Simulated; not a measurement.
# F6AuCl3, HSE06: a self-consistent calculation at fixed positions

Program: an electronic-structure code (development build), plane waves with its own PAW datasets. The cell is a known structure type with other elements put in, then strained and with its atoms displaced. It was generated, and needn't be a real material.

## Input

Lengths are in Å, energies in eV and positions fractional. Keys for the starting density, mixing and convergence are left out.

```yaml
crystal:
  lattice:
    - [3.685184, 0.005148, 0.025277]
    - [-0.096868, 5.666925, 0.096635]
    - [-1.534023, 0.024265, 7.093556]
  atoms:
    - { symbol: F, position: [0.165121, 0.833317, 0.824453] }
    - { symbol: F, position: [0.927208, 0.17495, 0.214244] }
    - { symbol: Au, position: [0.022397, 0.001829, 0.003425] }
    - { symbol: Cl, position: [0.037048, 0.982583, 0.520656] }
    - { symbol: F, position: [0.156708, 0.263964, 0.909343] }
    - { symbol: F, position: [0.782172, 0.681632, 0.106046] }
    - { symbol: Cl, position: [0.356001, 0.442726, 0.24503] }
    - { symbol: Cl, position: [0.668982, 0.534287, 0.779162] }
    - { symbol: F, position: [0.597105, 0.704706, 0.472981] }
    - { symbol: F, position: [0.547175, 0.249055, 0.540511] }
kpoints:
  mp_grid: { grid: [3, 2, 2], shift: [0, 0, 0] }
magnetization:
  spin_polarized: false
scf:
  occupations: { method: fermi_dirac }
hamiltonian:
  pseudopotentials: { kind: paw }
  xc: hse06
basis:
  ecutwfc: 420
```

## Result

The hybrid ran on the mesh above. Its free energy and density were then corrected to a 5×3×3 mesh, by adding the change that a PBE run showed between the two meshes.

- Free energy: -21219.6257 eV per cell, -2121.9626 eV per atom (its zero depends on the PAW datasets)
- Valence electrons: 82
- k-points at the start of the run: 8
- Spin: not polarised

Electrons near each atom are the smooth valence density's integral over a sphere (radii in Å: F 0.96, Au 1.40, Cl 1.28). The spheres may overlap, only waves up to 11 Å⁻¹ are summed, and the values aren't ionic charges.

| Atom | Electrons |
|---|---|
| F 1 | 6.81 |
| F 2 | 6.68 |
| Au 3 | 18.77 |
| Cl 4 | 5.79 |
| F 5 | 6.87 |
| F 6 | 6.61 |
| Cl 7 | 5.81 |
| Cl 8 | 5.80 |
| F 9 | 6.50 |
| F 10 | 6.51 |

Long-wave Fourier components of the smooth valence density, as its integral over the cell times exp(-iG·r), in electrons:

| h k l | d, Å | Re | Im |
|---|---|---|---|
| 0 0 1 | 7.102 | 14.6 | -0.13 |
| 0 1 0 | 5.667 | 12.0 | -1.30 |
| 0 1 1 | 4.475 | 6.43 | 1.84 |
| 0 1 -1 | 4.385 | 13.5 | -1.79 |
| 1 0 0 | 3.607 | 14.7 | 0.92 |
| 0 0 2 | 3.551 | 14.7 | 0.57 |
| 1 0 -1 | 3.520 | 17.8 | -5.31 |
| 1 -1 0 | 3.058 | 28.4 | -4.35 |
| 0 1 2 | 3.038 | 14.4 | 1.29 |
| 1 1 0 | 3.028 | 16.5 | -8.94 |
| 1 -1 -1 | 3.018 | 0.41 | 4.76 |
| 0 1 -2 | 2.981 | 15.4 | 1.19 |
| 1 0 1 | 2.980 | 29.5 | -7.39 |
| 1 1 -1 | 2.962 | 2.01 | -7.64 |

This state isn't known to be the ground state.
